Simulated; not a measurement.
# Ho2Si4Co2, PBE +U: a self-consistent calculation at fixed positions

Program: an electronic-structure code (development build), plane waves with its own PAW datasets. The cell is strained, with displaced atoms. It was generated, and needn't be a real material.

## Input

Lengths are in Å, energies in eV and positions fractional. Keys for the starting density, mixing and convergence are left out.

```yaml
crystal:
  lattice:
    - [3.711149, -0.055129, 0.047085]
    - [1.968103, -8.351264, -0.041947]
    - [-0.04663, -0.031774, -4.035258]
  atoms:
    - { symbol: Ho, position: [0.089604, 0.794019, 0.732144], spin: 4.0 }
    - { symbol: Ho, position: [0.923776, 0.217083, 0.248903], spin: -4.0 }
    - { symbol: Si, position: [0.225468, 0.499443, 0.206254], spin: 0.0 }
    - { symbol: Si, position: [0.724897, 0.502189, 0.745842], spin: 0.0 }
    - { symbol: Si, position: [0.477499, 0.094741, 0.748802], spin: 0.0 }
    - { symbol: Si, position: [0.528516, 0.89665, 0.24382], spin: 0.0 }
    - { symbol: Co, position: [0.683356, 0.644797, 0.263581], spin: 3.0 }
    - { symbol: Co, position: [0.306942, 0.373293, 0.750649], spin: -3.0 }
kpoints:
  mp_grid: { grid: [5, 2, 5], shift: [0.5, 0.5, 0.5] }
magnetization:
  spin_polarized: true
scf:
  occupations: { method: gaussian, width: 0.0679 }
hamiltonian:
  pseudopotentials: { kind: paw }
  xc: pbe
  hubbard:
    projectors: all-electron-ortho-atomic
    sites:
      - { species: Co, l: d, u_eff: 6.52 }
      - { species: Ho, l: f, u_eff: 7.16 }
basis:
  ecutwfc: 420
```

## Result

- Free energy: -35428.8414 eV per cell, -4428.6052 eV per atom (its zero depends on the PAW datasets)
- Energy extrapolated to zero smearing: -35428.8391 eV per cell
- Valence electrons: 92
- k-points at the start of the run: 25
- Spin: collinear
- Total spin moment of the cell: about 0.1 μB

Electrons near each atom are the smooth valence density's integral over a sphere (radii in Å: Ho 1.40, Si 1.40, Co 1.39). The spheres may overlap, only waves up to 11 Å⁻¹ are summed, and the values aren't ionic charges. The spin moments are the program's own, from other spheres that don't overlap.

| Atom | Electrons | Spin moment, μB |
|---|---|---|
| Ho 1 | 18.92 | 4.05 |
| Ho 2 | 18.87 | -4.04 |
| Si 3 | 4.09 | -0.01 |
| Si 4 | 4.05 | 0.00 |
| Si 5 | 3.46 | 0.01 |
| Si 6 | 3.68 | 0.00 |
| Co 7 | 17.54 | 0.92 |
| Co 8 | 17.59 | -0.85 |

Long-wave Fourier components of the smooth valence density, as its integral over the cell times exp(-iG·r), in electrons:

| h k l | d, Å | Re | Im |
|---|---|---|---|
| 0 1 0 | 8.320 | -13.3 | 1.08 |
| 0 2 0 | 4.160 | -27.0 | 2.52 |
| 0 0 1 | 4.034 | -2.28 | 0.05 |
| 0 1 1 | 3.653 | -6.59 | -2.90 |
| 1 1 0 | 3.643 | 5.35 | -1.32 |
| 0 1 -1 | 3.607 | 6.23 | -2.45 |
| 1 0 0 | 3.599 | 12.4 | -1.35 |
| 1 2 0 | 3.125 | 9.36 | -0.47 |
| 1 -1 0 | 3.043 | 15.2 | 2.25 |
| 0 2 1 | 2.920 | -33.1 | 4.24 |
| 0 2 -1 | 2.873 | 36.2 | -3.48 |
| 0 3 0 | 2.773 | 1.27 | -1.83 |
| 1 1 -1 | 2.732 | 38.0 | -1.94 |
| 1 0 -1 | 2.723 | -33.9 | -0.29 |

This state isn't known to be the ground state. An open f shell has many self-consistent states, and a run often ends in a higher one.
